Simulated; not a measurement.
# F6KHoCs2, PBE +U: a self-consistent calculation at fixed positions

Program: an electronic-structure code (development build), plane waves with its own PAW datasets. The cell is a known structure type with other elements put in, at an estimated volume. It was generated, and needn't be a real material.

## Input

Lengths are in Å, energies in eV and positions fractional. Keys for the starting density, mixing and convergence are left out.

```yaml
crystal:
  lattice:
    - [0.0, 4.66256161, 4.66256161]
    - [4.66256161, 0.0, 4.66256161]
    - [4.66256161, 4.66256161, 0.0]
  atoms:
    - { symbol: F, position: [0.775, 0.225, 0.225] }
    - { symbol: F, position: [0.225, 0.775, 0.225] }
    - { symbol: F, position: [0.225, 0.775, 0.775] }
    - { symbol: F, position: [0.775, 0.225, 0.775] }
    - { symbol: F, position: [0.225, 0.225, 0.775] }
    - { symbol: F, position: [0.775, 0.775, 0.225] }
    - { symbol: K, position: [0.5, 0.5, 0.5] }
    - { symbol: Ho, position: [0.0, 0.0, 0.0] }
    - { symbol: Cs, position: [0.25, 0.25, 0.25] }
    - { symbol: Cs, position: [0.75, 0.75, 0.75] }
kpoints:
  mp_grid: { grid: [4, 4, 4], shift: [0.0, 0.0, 0.0] }
magnetization:
  spin_polarized: true
scf:
  occupations: { method: cold, width: 0.0123 }
hamiltonian:
  pseudopotentials: { kind: paw }
  xc: pbe
  hubbard:
    projectors: all-electron-ortho-atomic
    sites: [{ species: Ho, l: f, u_eff: 5.53 }]
basis:
  ecutwfc: 420
```

## Result

- Free energy: -29064.1973 eV per cell, -2906.4197 eV per atom (its zero depends on the PAW datasets)
- Energy extrapolated to zero smearing: -29064.1973 eV per cell
- Valence electrons: 90
- k-points at the start of the run: 8
- Spin: collinear
- Total spin moment of the cell: about 4.0 μB

Electrons near each atom are the smooth valence density's integral over a sphere (radii in Å: F 0.96, K 1.40, Ho 1.40, Cs 1.40). The spheres may overlap, only waves up to 11 Å⁻¹ are summed, and the values aren't ionic charges. The spin moments are the program's own, from other spheres that don't overlap.

| Atom | Electrons | Spin moment, μB |
|---|---|---|
| F 1 | 6.73 | 0.00 |
| F 2 | 6.73 | 0.00 |
| F 3 | 6.73 | 0.00 |
| F 4 | 6.73 | 0.00 |
| F 5 | 6.73 | 0.00 |
| F 6 | 6.73 | 0.00 |
| K 7 | 7.90 | 0.00 |
| Ho 8 | 19.33 | 3.90 |
| Cs 9 | 6.69 | 0.00 |
| Cs 10 | 6.69 | 0.00 |

Eigenvalues of the Hubbard occupation matrices (spin up; spin down):

- Ho 8 4f: 1.00 1.00 1.00 1.00 1.00 1.00 1.00; 0.00 0.02 0.02 0.02 1.00 1.00 1.00

Long-wave Fourier components of the smooth valence density, as its integral over the cell times exp(-iG·r), in electrons:

| h k l | d, Å | Re | Im |
|---|---|---|---|
| 0 0 1 | 5.384 | 16.6 | 0.00 |
| 0 1 0 | 5.384 | 16.6 | 0.00 |
| 1 0 0 | 5.384 | 16.6 | 0.00 |
| 1 1 1 | 5.384 | 16.6 | 0.00 |
| 0 1 1 | 4.663 | 26.3 | 0.00 |
| 1 0 1 | 4.663 | 26.3 | 0.00 |
| 1 1 0 | 4.663 | 26.3 | 0.00 |
| 1 2 1 | 3.297 | 16.4 | 0.00 |
| 2 1 1 | 3.297 | 16.4 | 0.00 |
| 0 1 -1 | 3.297 | 16.4 | 0.00 |
| 1 0 -1 | 3.297 | 16.4 | 0.00 |
| 1 1 2 | 3.297 | 16.4 | 0.00 |
| 1 -1 0 | 3.297 | 16.4 | 0.00 |
| 0 1 2 | 2.812 | 6.59 | 0.00 |

This state isn't known to be the ground state. An open f shell has many self-consistent states, and a run often ends in a higher one.
